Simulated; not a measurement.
# ErB2Co3, r2SCAN: a self-consistent calculation at fixed positions

Program: an electronic-structure code (development build), plane waves with its own PAW datasets. The cell is strained, with displaced atoms. It was generated, and needn't be a real material.

## Input

Lengths are in Å, energies in eV and positions fractional. Keys for the starting density, mixing and convergence are left out.

```yaml
crystal:
  lattice:
    - [2.559597, 4.498655, 0.027793]
    - [-2.501122, 4.464894, 0.056957]
    - [-0.017617, 0.029558, 2.97327]
  atoms:
    - { symbol: Er, position: [0.067905, 0.980215, 0.011994] }
    - { symbol: B, position: [0.341143, 0.298219, 0.074678] }
    - { symbol: B, position: [0.669996, 0.648183, 0.967162] }
    - { symbol: Co, position: [0.502131, 0.502434, 0.550554] }
    - { symbol: Co, position: [0.522604, 0.947969, 0.573949] }
    - { symbol: Co, position: [0.063143, 0.436699, 0.521966] }
kpoints:
  mp_grid: { grid: [4, 4, 6], shift: [0.0, 0.0, 0.0] }
magnetization:
  spin_polarized: false
scf:
  occupations: { method: tetrahedron }
hamiltonian:
  pseudopotentials: { kind: paw }
  xc: r2scan
basis:
  ecutwfc: 500
```

## Result

- Free energy: -27804.4328 eV per cell, -4634.0721 eV per atom (its zero depends on the PAW datasets)
- Valence electrons: 79
- k-points at the start of the run: 52
- Spin: not polarised

Electrons near each atom are the smooth valence density's integral over a sphere (radii in Å: Er 1.40, B 1.15, Co 1.39). The spheres may overlap, only waves up to 11 Å⁻¹ are summed, and the values aren't ionic charges.

| Atom | Electrons |
|---|---|
| Er 1 | 20.24 |
| B 2 | 3.17 |
| B 3 | 3.36 |
| Co 4 | 17.30 |
| Co 5 | 17.58 |
| Co 6 | 17.42 |

Long-wave Fourier components of the smooth valence density, as its integral over the cell times exp(-iG·r), in electrons:

| h k l | d, Å | Re | Im |
|---|---|---|---|
| 1 1 0 | 4.481 | 0.25 | -8.81 |
| 1 0 0 | 4.432 | -1.72 | -10.7 |
| 0 1 0 | 4.381 | 1.38 | 1.15 |
| 0 0 1 | 2.973 | -18.7 | 9.95 |
| 2 1 0 | 2.588 | 0.98 | -2.89 |
| 1 2 0 | 2.558 | 3.63 | -2.38 |
| 1 -1 0 | 2.530 | 6.04 | 6.39 |
| 1 1 1 | 2.500 | 22.9 | -5.49 |
| 0 1 1 | 2.483 | 21.5 | 1.35 |
| 1 0 -1 | 2.470 | 22.0 | 5.60 |
| 1 0 1 | 2.468 | 19.7 | -10.2 |
| 1 1 -1 | 2.455 | 20.0 | 1.98 |
| 0 1 -1 | 2.438 | 24.5 | 3.47 |
| 2 2 0 | 2.240 | 39.5 | -3.52 |

This state isn't known to be the ground state.
